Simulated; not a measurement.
# Be, PBE: a self-consistent calculation at fixed positions

Program: an electronic-structure code (development build), plane waves with its own PAW datasets. The cell is a known structure type with other elements put in, at an estimated volume. It was generated, and needn't be a real material.

## Input

Lengths are in Å, energies in eV and positions fractional. Keys for the starting density, mixing and convergence are left out.

```yaml
crystal:
  lattice:
    - [-1.269407, 1.269407, 1.269407]
    - [1.269407, -1.269407, 1.269407]
    - [1.269407, 1.269407, -1.269407]
  atoms:
    - { symbol: Be, position: [0.0, 0.0, 0.0] }
kpoints:
  mp_grid: { grid: [10, 10, 10], shift: [0.0, 0.0, 0.0] }
magnetization:
  spin_polarized: false
scf:
  occupations: { method: fermi_dirac }
  lower_state_search: "off"
hamiltonian:
  pseudopotentials: { kind: paw }
  xc: pbe
basis:
  ecutwfc: 420
```

## Result

- Free energy: -92.6508 eV per cell, -92.6508 eV per atom (its zero depends on the PAW datasets)
- Energy extrapolated to zero smearing: -92.6484 eV per cell
- Valence electrons: 2
- k-points at the start of the run: 47
- Spin: not polarised

Electrons near each atom are the smooth valence density's integral over a sphere (radii in Å: Be 1.31). The spheres may overlap, only waves up to 11 Å⁻¹ are summed, and the values aren't ionic charges.

| Atom | Electrons |
|---|---|
| Be 1 | 2.30 |

Long-wave Fourier components of the smooth valence density, as its integral over the cell times exp(-iG·r), in electrons:

| h k l | d, Å | Re | Im |
|---|---|---|---|
| 0 0 1 | 1.795 | -0.03 | 0.00 |
| 0 1 0 | 1.795 | -0.03 | 0.00 |
| 0 1 -1 | 1.795 | -0.03 | 0.00 |
| 1 0 0 | 1.795 | -0.03 | 0.00 |
| 1 0 -1 | 1.795 | -0.03 | 0.00 |
| 1 -1 0 | 1.795 | -0.03 | 0.00 |
| 1 1 -1 | 1.269 | -0.04 | 0.00 |
| 1 -1 1 | 1.269 | -0.04 | 0.00 |
| 1 -1 -1 | 1.269 | -0.04 | 0.00 |
| 0 1 1 | 1.036 | -0.02 | 0.00 |
| 0 1 -2 | 1.036 | -0.02 | 0.00 |
| 0 2 -1 | 1.036 | -0.02 | 0.00 |
| 1 0 1 | 1.036 | -0.02 | 0.00 |
| 1 0 -2 | 1.036 | -0.02 | 0.00 |

This state isn't known to be the ground state.
